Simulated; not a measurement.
# NaGa3Sn2, a composed functional: a self-consistent calculation at fixed positions

Program: an electronic-structure code (development build), plane waves with its own PAW datasets. The cell is a known structure type with other elements put in, then strained and with its atoms displaced. It was generated, and needn't be a real material.

## Input

Lengths are in Å, energies in eV and positions fractional. Keys for the starting density, mixing and convergence are left out.

```yaml
crystal:
  lattice:
    - [3.743323, 0.063631, 0.116866]
    - [-1.816555, 3.309127, -0.038897]
    - [0.298322, 0.057585, 9.525349]
  atoms:
    - { symbol: Na, position: [0.987917, 0.998817, 0.516229] }
    - { symbol: Ga, position: [0.378129, 0.642868, 0.695111] }
    - { symbol: Ga, position: [0.68745, 0.380893, 0.330902] }
    - { symbol: Ga, position: [0.985369, 0.939659, 0.00178] }
    - { symbol: Sn, position: [0.354545, 0.646004, 0.15859] }
    - { symbol: Sn, position: [0.677588, 0.343449, 0.830075] }
kpoints:
  mp_grid: { grid: [5, 5, 2], shift: [0.5, 0.5, 0.5] }
magnetization:
  spin_polarized: false
scf:
  occupations: { method: fermi_dirac }
  lower_state_search: "off"
hamiltonian:
  pseudopotentials: { kind: paw }
  xc:
    exchange: { pbe: { weight: 1.0, kappa: 0.837, mu: 0.2367 } }
    correlation: lyp
basis:
  ecutwfc: 420
```

## Result

- Free energy: -24931.9949 eV per cell, -4155.3325 eV per atom (its zero depends on the PAW datasets)
- Energy extrapolated to zero smearing: -24931.9414 eV per cell
- Valence electrons: 76
- k-points at the start of the run: 25
- Spin: not polarised

Electrons near each atom are the smooth valence density's integral over a sphere (radii in Å: Na 1.40, Ga 1.40, Sn 1.40). The spheres may overlap, only waves up to 11 Å⁻¹ are summed, and the values aren't ionic charges.

| Atom | Electrons |
|---|---|
| Na 1 | 8.48 |
| Ga 2 | 12.34 |
| Ga 3 | 12.06 |
| Ga 4 | 12.32 |
| Sn 5 | 12.52 |
| Sn 6 | 12.60 |

Long-wave Fourier components of the smooth valence density, as its integral over the cell times exp(-iG·r), in electrons:

| h k l | d, Å | Re | Im |
|---|---|---|---|
| 0 0 1 | 9.511 | 7.03 | 2.06 |
| 0 0 2 | 4.755 | -6.06 | -0.21 |
| 0 1 0 | 3.339 | -7.58 | 4.26 |
| 1 0 0 | 3.308 | -3.47 | 4.56 |
| 1 -1 0 | 3.216 | 5.10 | -0.75 |
| 1 0 1 | 3.184 | 3.23 | -3.22 |
| 0 0 3 | 3.170 | 3.29 | -4.47 |
| 0 1 1 | 3.161 | 1.71 | 5.62 |
| 0 1 -1 | 3.141 | 2.72 | 2.99 |
| 1 -1 1 | 3.092 | -2.31 | -0.38 |
| 1 0 -1 | 3.067 | 0.72 | -0.06 |
| 1 -1 -1 | 3.003 | 4.07 | -1.76 |
| 1 0 2 | 2.795 | 3.35 | 1.62 |
| 0 1 2 | 2.746 | 46.1 | -0.75 |

This state isn't known to be the ground state.
